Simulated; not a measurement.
# AgTe2F12, a composed functional: a self-consistent calculation at fixed positions

Program: an electronic-structure code (development build), plane waves with its own PAW datasets. The cell is a known structure type with other elements put in, at an estimated volume. It was generated, and needn't be a real material.

## Input

Lengths are in Å, energies in eV and positions fractional. Keys for the starting density, mixing and convergence are left out.

```yaml
crystal:
  lattice:
    - [5.256327, 0.0, 0.0]
    - [2.299492, 4.997153, 0.0]
    - [0.151079, 2.319063, 8.522133]
  atoms:
    - { symbol: Ag, position: [0.5, 0.5, 0.5] }
    - { symbol: Te, position: [0.73221, 0.01298, 0.234] }
    - { symbol: Te, position: [0.26779, 0.98702, 0.766] }
    - { symbol: F, position: [0.3479, 0.2279, 0.2258] }
    - { symbol: F, position: [0.6521, 0.7721, 0.7742] }
    - { symbol: F, position: [0.7739, 0.2253, 0.3719] }
    - { symbol: F, position: [0.2261, 0.7747, 0.6281] }
    - { symbol: F, position: [0.6906, 0.773, 0.1338] }
    - { symbol: F, position: [0.3094, 0.227, 0.8662] }
    - { symbol: F, position: [0.7935, 0.2401, 0.0606] }
    - { symbol: F, position: [0.2065, 0.7599, 0.9394] }
    - { symbol: F, position: [0.6922, 0.7728, 0.431] }
    - { symbol: F, position: [0.3078, 0.2272, 0.569] }
    - { symbol: F, position: [0.1209, 0.792, 0.2899] }
    - { symbol: F, position: [0.8791, 0.208, 0.7101] }
kpoints:
  mp_grid: { grid: [4, 4, 2], shift: [0.0, 0.0, 0.5] }
magnetization:
  spin_polarized: false
scf:
  occupations: { method: fermi_dirac }
  lower_state_search: "off"
hamiltonian:
  pseudopotentials: { kind: paw }
  xc:
    exchange: { pbe: { weight: 1.0, kappa: 0.916, mu: 0.1684 } }
    correlation: pbesol
basis:
  ecutwfc: 420
```

## Result

- Free energy: -31107.2445 eV per cell, -2073.8163 eV per atom (its zero depends on the PAW datasets)
- Energy extrapolated to zero smearing: -31107.1950 eV per cell
- Valence electrons: 135
- k-points at the start of the run: 16
- Spin: not polarised

Electrons near each atom are the smooth valence density's integral over a sphere (radii in Å: Ag 1.40, Te 1.40, F 0.96). The spheres may overlap, only waves up to 11 Å⁻¹ are summed, and the values aren't ionic charges.

| Atom | Electrons |
|---|---|
| Ag 1 | 18.08 |
| Te 2 | 15.38 |
| Te 3 | 15.38 |
| F 4 | 6.73 |
| F 5 | 6.73 |
| F 6 | 6.73 |
| F 7 | 6.73 |
| F 8 | 6.74 |
| F 9 | 6.74 |
| F 10 | 6.73 |
| F 11 | 6.73 |
| F 12 | 6.73 |
| F 13 | 6.73 |
| F 14 | 6.74 |
| F 15 | 6.74 |

Long-wave Fourier components of the smooth valence density, as its integral over the cell times exp(-iG·r), in electrons:

| h k l | d, Å | Re | Im |
|---|---|---|---|
| 0 0 1 | 8.522 | -16.3 | 0.00 |
| 0 1 0 | 4.822 | 19.8 | 0.00 |
| 0 1 1 | 4.767 | 14.9 | 0.00 |
| 1 0 0 | 4.752 | -20.4 | 0.00 |
| 1 1 0 | 4.471 | 14.6 | 0.00 |
| 1 0 -1 | 4.334 | -16.7 | 0.00 |
| 0 0 2 | 4.261 | -14.8 | 0.00 |
| 1 1 1 | 4.233 | 16.4 | 0.00 |
| 1 0 1 | 3.989 | 44.1 | 0.00 |
| 0 1 -1 | 3.792 | 16.4 | 0.00 |
| 1 1 -1 | 3.733 | -41.7 | 0.00 |
| 0 1 2 | 3.713 | -41.0 | 0.00 |
| 1 1 2 | 3.349 | 17.1 | 0.00 |
| 1 0 -2 | 3.338 | -15.9 | 0.00 |

This state isn't known to be the ground state.
